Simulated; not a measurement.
# Fe6P3, a composed functional +U: a self-consistent calculation at fixed positions

Program: an electronic-structure code (development build), plane waves with its own PAW datasets. The cell matches entry 9011403 of the Crystallography Open Database, at 1.002 times its volume per atom.

## Input

Lengths are in Å, energies in eV and positions fractional. Keys for the starting density, mixing and convergence are left out.

```yaml
crystal:
  lattice:
    - [5.85689412, 0.0, 0.0]
    - [-2.92844706, 5.07221843, 0.0]
    - [0.0, 0.0, 3.4558878]
  atoms:
    - { symbol: Fe, position: [0.26, 0.26, 0.0] }
    - { symbol: Fe, position: [0.74, 0.0, 0.0] }
    - { symbol: Fe, position: [0.0, 0.74, 0.0] }
    - { symbol: Fe, position: [0.4, 0.0, 0.5] }
    - { symbol: Fe, position: [0.0, 0.4, 0.5] }
    - { symbol: Fe, position: [0.6, 0.6, 0.5] }
    - { symbol: P, position: [0.0, 0.0, 0.5] }
    - { symbol: P, position: [0.33333, 0.66667, 0.125] }
    - { symbol: P, position: [0.66667, 0.33333, 0.875] }
kpoints:
  mp_grid: { grid: [4, 4, 5], shift: [0.0, 0.0, 0.0] }
magnetization:
  spin_polarized: false
scf:
  occupations: { method: tetrahedron }
  lower_state_search: "off"
hamiltonian:
  pseudopotentials: { kind: paw }
  xc: { exchange: { b88: 0.32, pbe: 0.68 }, correlation: lyp }
  hubbard:
    projectors: all-electron-ortho-atomic
    sites: [{ species: Fe, l: d, u_eff: 4.87 }]
basis:
  ecutwfc: 420
```

## Result

- Free energy: -29144.9686 eV per cell, -3238.3298 eV per atom (its zero depends on the PAW datasets)
- Valence electrons: 111
- k-points at the start of the run: 14
- Spin: not polarised

Electrons near each atom are the smooth valence density's integral over a sphere (radii in Å: Fe 1.40, P 1.39). The spheres may overlap, only waves up to 11 Å⁻¹ are summed, and the values aren't ionic charges.

| Atom | Electrons |
|---|---|
| Fe 1 | 16.41 |
| Fe 2 | 16.41 |
| Fe 3 | 16.41 |
| Fe 4 | 16.18 |
| Fe 5 | 16.18 |
| Fe 6 | 16.18 |
| P 7 | 5.43 |
| P 8 | 5.41 |
| P 9 | 5.41 |

Eigenvalues of the Hubbard occupation matrices (for one spin):

- Fe 1 3d: 0.34 0.68 0.77 0.85 0.91
- Fe 2 3d: 0.34 0.68 0.77 0.85 0.91
- Fe 3 3d: 0.34 0.68 0.77 0.85 0.91
- Fe 4 3d: 0.40 0.59 0.80 0.84 0.94
- Fe 5 3d: 0.40 0.59 0.80 0.84 0.94
- Fe 6 3d: 0.40 0.59 0.80 0.84 0.94

Long-wave Fourier components of the smooth valence density, as the integral over the cell of the density times exp(-iG·r), in electrons:

| h k l | d, Å | Re | Im |
|---|---|---|---|
| 0 1 0 | 5.072 | 3.59 | 0.00 |
| 1 0 0 | 5.072 | 3.59 | 0.00 |
| 1 -1 0 | 5.072 | 3.59 | 0.00 |
| 0 0 1 | 3.456 | 0.94 | 0.00 |
| 1 1 0 | 2.928 | -22.5 | -0.04 |
| 1 -2 0 | 2.928 | -22.5 | -0.04 |
| 2 -1 0 | 2.928 | -22.5 | 0.04 |
| 0 1 1 | 2.856 | 16.0 | 0.00 |
| 0 1 -1 | 2.856 | 12.0 | 0.00 |
| 1 0 1 | 2.856 | 12.0 | 0.00 |
| 1 0 -1 | 2.856 | 16.0 | 0.00 |
| 1 -1 1 | 2.856 | 16.0 | 0.00 |
| 1 -1 -1 | 2.856 | 12.0 | 0.00 |
| 0 2 0 | 2.536 | 6.59 | 0.00 |

This state isn't known to be the ground state. Spin polarisation was switched off, and a magnetic state may lie much lower.
